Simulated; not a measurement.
# As2Sc2O6, r2SCAN: a self-consistent calculation at fixed positions

Program: an electronic-structure code (development build), plane waves with its own PAW datasets. The cell is a known structure type with other elements put in, at an estimated volume. It was generated, and needn't be a real material.

## Input

Lengths are in Å, energies in eV and positions fractional. Keys for the starting density, mixing and convergence are left out.

```yaml
crystal:
  lattice:
    - [2.551934, 4.420079, 0.0]
    - [-2.551934, 4.420079, 0.0]
    - [0.0, -2.946719, 5.028148]
  atoms:
    - { symbol: As, position: [0.3386, 0.3386, 0.0158] }
    - { symbol: As, position: [0.6614, 0.6614, 0.9842] }
    - { symbol: Sc, position: [0.139, 0.139, 0.417] }
    - { symbol: Sc, position: [0.861, 0.861, 0.583] }
    - { symbol: O, position: [0.2987, 0.5477, 0.7821] }
    - { symbol: O, position: [0.9357, 0.2987, 0.7821] }
    - { symbol: O, position: [0.5477, 0.9357, 0.7821] }
    - { symbol: O, position: [0.7013, 0.4523, 0.2179] }
    - { symbol: O, position: [0.0643, 0.7013, 0.2179] }
    - { symbol: O, position: [0.4523, 0.0643, 0.2179] }
kpoints:
  mp_grid: { grid: [4, 4, 4], shift: [0.0, 0.0, 0.5] }
magnetization:
  spin_polarized: false
scf:
  occupations: { method: fermi_dirac }
  lower_state_search: "off"
hamiltonian:
  pseudopotentials: { kind: paw }
  xc: r2scan
basis:
  ecutwfc: 500
```

## Result

- Free energy: -17423.7153 eV per cell, -1742.3715 eV per atom (its zero depends on the PAW datasets)
- Energy extrapolated to zero smearing: -17423.6820 eV per cell
- Valence electrons: 88
- k-points at the start of the run: 12
- Spin: not polarised

Electrons near each atom are the smooth valence density's integral over a sphere (radii in Å: As 1.40, Sc 1.40, O 0.95). The spheres may overlap, only waves up to 11 Å⁻¹ are summed, and the values aren't ionic charges.

| Atom | Electrons |
|---|---|
| As 1 | 15.17 |
| As 2 | 15.17 |
| Sc 3 | 9.67 |
| Sc 4 | 9.67 |
| O 5 | 5.80 |
| O 6 | 5.80 |
| O 7 | 5.80 |
| O 8 | 5.80 |
| O 9 | 5.80 |
| O 10 | 5.80 |

Long-wave Fourier components of the smooth valence density, as its integral over the cell times exp(-iG·r), in electrons:

| h k l | d, Å | Re | Im |
|---|---|---|---|
| 0 0 1 | 5.028 | 16.5 | 0.00 |
| 0 1 0 | 4.242 | -5.84 | 0.00 |
| 1 0 0 | 4.242 | -5.84 | 0.00 |
| 1 1 -1 | 4.242 | -5.84 | 0.00 |
| 1 1 0 | 3.813 | -15.8 | 0.00 |
| 0 1 -1 | 3.813 | -15.8 | 0.00 |
| 1 0 -1 | 3.813 | -15.8 | 0.00 |
| 0 1 1 | 2.869 | -21.4 | 0.00 |
| 1 0 1 | 2.869 | -21.4 | 0.00 |
| 1 1 -2 | 2.869 | -21.4 | 0.00 |
| 1 2 -1 | 2.552 | 17.4 | 0.00 |
| 2 1 -1 | 2.552 | 17.4 | 0.00 |
| 1 -1 0 | 2.552 | 17.4 | 0.00 |
| 0 0 2 | 2.514 | 0.81 | 0.00 |

This state isn't known to be the ground state.
